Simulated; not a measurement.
# Li4Ag2Sn2, r2SCAN: a self-consistent calculation at fixed positions

Program: an electronic-structure code (development build), plane waves with its own PAW datasets. The cell is a crystal's, with a point defect. It was generated, and needn't be a real material.

## Input

Lengths are in Å, energies in eV and positions fractional. Keys for the starting density, mixing and convergence are left out.

```yaml
crystal:
  lattice:
    - [-3.415377, -0.030475, 3.323068]
    - [3.381771, 0.012994, 3.289462]
    - [0.043469, 6.702555, -0.017481]
  atoms:
    - { symbol: Li, position: [0.982362, 0.500334, 0.264571] }
    - { symbol: Li, position: [0.49865, 0.000469, 0.768144] }
    - { symbol: Li, position: [0.992951, 0.494506, 0.748957] }
    - { symbol: Ag, position: [0.510876, 0.020813, 0.257873] }
    - { symbol: Sn, position: [0.004564, 0.974683, 0.467899] }
    - { symbol: Sn, position: [0.524691, 0.527853, 0.991083] }
    - { symbol: Ag, position: [0.988882, 0.997256, 0.989251] }
    - { symbol: Li, position: [0.535644, 0.474083, 0.520477] }
kpoints:
  mp_grid: { grid: [4, 4, 3], shift: [0.0, 0.0, 0.0] }
magnetization:
  spin_polarized: false
scf:
  occupations: { method: fermi_dirac, width: 0.044 }
  lower_state_search: "off"
hamiltonian:
  pseudopotentials: { kind: paw }
  xc: r2scan
basis:
  ecutwfc: 500
```

## Result

- Free energy: -28107.7674 eV per cell, -3513.4709 eV per atom (its zero depends on the PAW datasets)
- Energy extrapolated to zero smearing: -28107.7618 eV per cell
- Valence electrons: 78
- k-points at the start of the run: 26
- Spin: not polarised

Electrons near each atom are the smooth valence density's integral over a sphere (radii in Å: Li 1.40, Ag 1.40, Sn 1.40). The spheres may overlap, only waves up to 11 Å⁻¹ are summed, and the values aren't ionic charges.

| Atom | Electrons |
|---|---|
| Li 1 | 2.73 |
| Li 2 | 2.68 |
| Li 3 | 2.69 |
| Ag 4 | 18.10 |
| Sn 5 | 12.27 |
| Sn 6 | 12.24 |
| Ag 7 | 17.98 |
| Li 8 | 2.54 |

Long-wave Fourier components of the smooth valence density, as the integral over the cell of the density times exp(-iG·r), in electrons:

| h k l | d, Å | Re | Im |
|---|---|---|---|
| 0 0 1 | 6.702 | 14.2 | -15.0 |
| 1 0 0 | 4.763 | 0.23 | 4.47 |
| 0 1 0 | 4.716 | 27.1 | 1.39 |
| 1 0 -1 | 3.906 | -3.40 | -8.57 |
| 0 1 1 | 3.866 | -4.40 | -13.4 |
| 1 0 1 | 3.859 | -1.57 | 13.1 |
| 0 1 -1 | 3.847 | -1.17 | 15.0 |
| 1 -1 0 | 3.398 | 13.8 | -2.66 |
| 0 0 2 | 3.351 | 13.1 | 8.05 |
| 1 1 0 | 3.306 | 13.4 | 1.64 |
| 1 -1 -1 | 3.047 | 13.2 | -7.72 |
| 1 -1 1 | 3.015 | 10.6 | 13.8 |
| 1 1 -1 | 2.971 | 8.34 | -12.9 |
| 1 1 1 | 2.959 | 13.8 | 7.80 |

This state isn't known to be the ground state.
